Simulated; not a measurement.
# V4Ga10, PBEsol +U: a self-consistent calculation at fixed positions

Program: an electronic-structure code (development build), plane waves with its own PAW datasets. The cell matches entry 9008112 of the Crystallography Open Database, at 1.036 times its volume per atom.

## Input

Lengths are in Å, energies in eV and positions fractional. Keys for the starting density, mixing and convergence are left out.

```yaml
crystal:
  lattice:
    - [9.07423829, 0.0, 0.0]
    - [0.0, 9.07423829, 0.0]
    - [0.0, 0.0, 2.72490229]
  atoms:
    - { symbol: V, position: [0.3197, 0.8197, 0.5], spin: 2.0 }
    - { symbol: V, position: [0.1803, 0.3197, 0.5], spin: -2.0 }
    - { symbol: V, position: [0.6803, 0.1803, 0.5], spin: 2.0 }
    - { symbol: V, position: [0.8197, 0.6803, 0.5], spin: -2.0 }
    - { symbol: Ga, position: [0.29368, 0.5603, 0.0] }
    - { symbol: Ga, position: [0.4397, 0.29368, 0.0] }
    - { symbol: Ga, position: [0.70632, 0.4397, 0.0] }
    - { symbol: Ga, position: [0.5603, 0.70632, 0.0] }
    - { symbol: Ga, position: [0.79368, 0.9397, 0.0] }
    - { symbol: Ga, position: [0.9397, 0.20632, 0.0] }
    - { symbol: Ga, position: [0.20632, 0.0603, 0.0] }
    - { symbol: Ga, position: [0.0603, 0.79368, 0.0] }
    - { symbol: Ga, position: [0.5, 0.0, 0.0] }
    - { symbol: Ga, position: [0.0, 0.5, 0.0] }
kpoints:
  mp_grid: { grid: [2, 2, 7], shift: [0.5, 0.5, 0.0] }
magnetization:
  spin_polarized: true
scf:
  occupations: { method: fermi_dirac }
hamiltonian:
  pseudopotentials: { kind: paw }
  xc: pbesol
  hubbard:
    projectors: all-electron-ortho-atomic
    sites: [{ species: V, l: d, u_eff: 6.53 }]
basis:
  ecutwfc: 420
```

## Result

- Free energy: -48955.1737 eV per cell, -3496.7981 eV per atom (its zero depends on the PAW datasets)
- Energy extrapolated to zero smearing: -48955.0811 eV per cell
- Valence electrons: 182
- k-points at the start of the run: 8
- Spin: collinear
- Total spin moment of the cell: about 0.0 μB

Electrons near each atom are the smooth valence density's integral over a sphere (radii in Å: V 1.40, Ga 1.40). The spheres may overlap, only waves up to 11 Å⁻¹ are summed, and the values aren't ionic charges. The spin moments are the program's own, from other spheres that don't overlap.

| Atom | Electrons | Spin moment, μB |
|---|---|---|
| V 1 | 12.25 | 2.85 |
| V 2 | 12.25 | -2.85 |
| V 3 | 12.25 | 2.85 |
| V 4 | 12.25 | -2.85 |
| Ga 5 | 12.16 | 0.00 |
| Ga 6 | 12.16 | 0.00 |
| Ga 7 | 12.16 | 0.00 |
| Ga 8 | 12.16 | 0.00 |
| Ga 9 | 12.16 | 0.00 |
| Ga 10 | 12.16 | 0.00 |
| Ga 11 | 12.16 | 0.00 |
| Ga 12 | 12.16 | 0.00 |
| Ga 13 | 12.27 | -0.08 |
| Ga 14 | 12.27 | 0.08 |

Long-wave Fourier components of the smooth valence density, as its integral over the cell times exp(-iG·r), in electrons:

| h k l | d, Å | Re | Im |
|---|---|---|---|
| 1 1 0 | 6.417 | -8.20 | 0.00 |
| 1 -1 0 | 6.417 | -8.20 | 0.00 |
| 0 2 0 | 4.537 | -10.7 | 0.00 |
| 2 0 0 | 4.537 | -10.7 | 0.00 |
| 1 2 0 | 4.058 | 8.24 | 0.00 |
| 1 -2 0 | 4.058 | -8.24 | 0.00 |
| 2 1 0 | 4.058 | -8.24 | 0.00 |
| 2 -1 0 | 4.058 | 8.24 | 0.00 |
| 2 2 0 | 3.208 | -13.3 | 0.00 |
| 2 -2 0 | 3.208 | -13.3 | 0.00 |
| 1 3 0 | 2.869 | -24.4 | 0.00 |
| 1 -3 0 | 2.869 | -24.4 | 0.00 |
| 3 1 0 | 2.869 | -24.4 | 0.00 |
| 3 -1 0 | 2.869 | -24.4 | 0.00 |

This state isn't known to be the ground state.
